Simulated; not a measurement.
# S2Bi, a composed functional: a self-consistent calculation at fixed positions

Program: an electronic-structure code (development build), plane waves with its own PAW datasets. The cell is a known structure type with other elements put in, then strained and with its atoms displaced. It was generated, and needn't be a real material.

## Input

Lengths are in Å, energies in eV and positions fractional. Keys for the starting density, mixing and convergence are left out.

```yaml
crystal:
  lattice:
    - [0.070907, 4.751995, -0.013263]
    - [4.685512, 0.070907, 0.035645]
    - [2.351291, 2.421467, -3.47313]
  atoms:
    - { symbol: S, position: [0.741897, 0.249715, 0.542762] }
    - { symbol: S, position: [0.271856, 0.774723, 0.491287] }
    - { symbol: Bi, position: [0.050362, 0.932514, 0.0201] }
kpoints:
  mp_grid: { grid: [3, 3, 3], shift: [0, 0, 0] }
magnetization:
  spin_polarized: false
scf:
  occupations: { method: methfessel_paxton, width: 0.2796 }
hamiltonian:
  pseudopotentials: { kind: paw }
  xc:
    exchange: pbe
    correlation: pbe
    exx: [{ coeff: 0.238, omega: 0.813 }, { coeff: 0.037 }]
basis:
  ecutwfc: 420
```

## Result

The hybrid ran on the mesh above. Its free energy and density were then corrected to a 5×5×5 mesh, by adding the change that a PBE run showed between the two meshes.

- Free energy: -14203.6657 eV per cell, -4734.5552 eV per atom (its zero depends on the PAW datasets)
- Valence electrons: 27
- k-points at the start of the run: 14
- Spin: not polarised

Electrons near each atom are the smooth valence density's integral over a sphere (radii in Å: S 1.32, Bi 1.40). The spheres may overlap, only waves up to 11 Å⁻¹ are summed, and the values aren't ionic charges.

| Atom | Electrons |
|---|---|
| S 1 | 5.15 |
| S 2 | 5.16 |
| Bi 3 | 12.60 |

Long-wave Fourier components of the smooth valence density, as its integral over the cell times exp(-iG·r), in electrons:

| h k l | d, Å | Re | Im |
|---|---|---|---|
| 1 0 1 | 3.936 | 8.43 | -4.11 |
| 0 1 0 | 3.915 | 9.54 | 3.94 |
| 1 0 0 | 3.914 | 8.65 | -2.98 |
| 0 1 1 | 3.860 | 9.89 | 2.68 |
| 0 0 1 | 3.484 | 2.52 | -0.45 |
| 1 1 1 | 3.386 | 2.66 | 1.26 |
| 1 -1 0 | 3.286 | 0.28 | -6.01 |
| 1 1 0 | 2.437 | 9.23 | 0.28 |
| 1 1 2 | 2.420 | 8.93 | -1.90 |
| 1 -1 1 | 2.409 | 7.01 | -4.82 |
| 2 0 1 | 2.375 | 7.28 | -4.64 |
| 1 -1 -1 | 2.373 | 7.75 | -2.98 |
| 0 2 1 | 2.342 | 7.14 | 3.07 |
| 0 1 -1 | 2.094 | 3.65 | 2.46 |

This state isn't known to be the ground state.
